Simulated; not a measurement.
# CoF3, LDA +U: a self-consistent calculation at fixed positions

Program: an electronic-structure code (development build), plane waves with its own PAW datasets. The cell is a known structure type with other elements put in, at an estimated volume. It was generated, and needn't be a real material.

## Input

Lengths are in Å, energies in eV and positions fractional. Keys for the starting density, mixing and convergence are left out.

```yaml
crystal:
  lattice:
    - [3.83074147, 0.0, 0.0]
    - [0.0, 3.83074147, 0.0]
    - [0.0, 0.0, 3.83074147]
  atoms:
    - { symbol: Co, position: [0.0, 0.0, 0.0], spin: 4.0 }
    - { symbol: F, position: [0.5, 0.0, 0.0] }
    - { symbol: F, position: [0.0, 0.5, 0.0] }
    - { symbol: F, position: [0.0, 0.0, 0.5] }
kpoints:
  mp_grid: { grid: [5, 5, 5], shift: [0.5, 0.5, 0.5] }
magnetization:
  spin_polarized: true
scf:
  occupations: { method: fermi_dirac, width: 0.0704 }
hamiltonian:
  pseudopotentials: { kind: paw }
  xc: lda
  hubbard:
    projectors: all-electron-ortho-atomic
    sites: [{ species: Co, l: d, u_eff: 5.3 }]
basis:
  ecutwfc: 420
```

## Result

- Free energy: -7439.7779 eV per cell, -1859.9445 eV per atom (its zero depends on the PAW datasets)
- Energy extrapolated to zero smearing: -7439.7778 eV per cell
- Valence electrons: 38
- k-points at the start of the run: 63 (the crystal's symmetry wasn't imposed)
- Spin: collinear
- Total spin moment of the cell: about 4.0 μB

Electrons near each atom are the smooth valence density's integral over a sphere (radii in Å: Co 1.39, F 0.96). The spheres may overlap, only waves up to 11 Å⁻¹ are summed, and the values aren't ionic charges. The spin moments are the program's own, from other spheres that don't overlap.

| Atom | Electrons | Spin moment, μB |
|---|---|---|
| Co 1 | 16.96 | 3.15 |
| F 2 | 6.70 | 0.20 |
| F 3 | 6.70 | 0.20 |
| F 4 | 6.70 | 0.20 |

Eigenvalues of the Hubbard occupation matrices (spin up; spin down):

- Co 1 3d: 0.99 0.99 1.00 1.00 1.00; 0.14 0.14 0.22 0.22 1.00

Long-wave Fourier components of the smooth valence density, as the integral over the cell of the density times exp(-iG·r), in electrons:

| h k l | d, Å | Re | Im |
|---|---|---|---|
| 0 0 1 | 3.831 | 19.4 | 0.00 |
| 0 1 0 | 3.831 | 19.4 | 0.00 |
| 1 0 0 | 3.831 | 19.4 | 0.00 |
| 0 1 1 | 2.709 | 6.33 | 0.00 |
| 0 1 -1 | 2.709 | 6.44 | 0.00 |
| 1 0 1 | 2.709 | 6.44 | 0.00 |
| 1 0 -1 | 2.709 | 6.33 | 0.00 |
| 1 1 0 | 2.709 | 6.44 | 0.00 |
| 1 -1 0 | 2.709 | 6.33 | 0.00 |
| 1 1 1 | 2.212 | -2.91 | 0.00 |
| 1 1 -1 | 2.212 | -2.91 | 0.00 |
| 1 -1 1 | 2.212 | -2.91 | 0.00 |
| 1 -1 -1 | 2.212 | -3.04 | 0.00 |
| 0 0 2 | 1.915 | 20.4 | 0.00 |

This state isn't known to be the ground state.
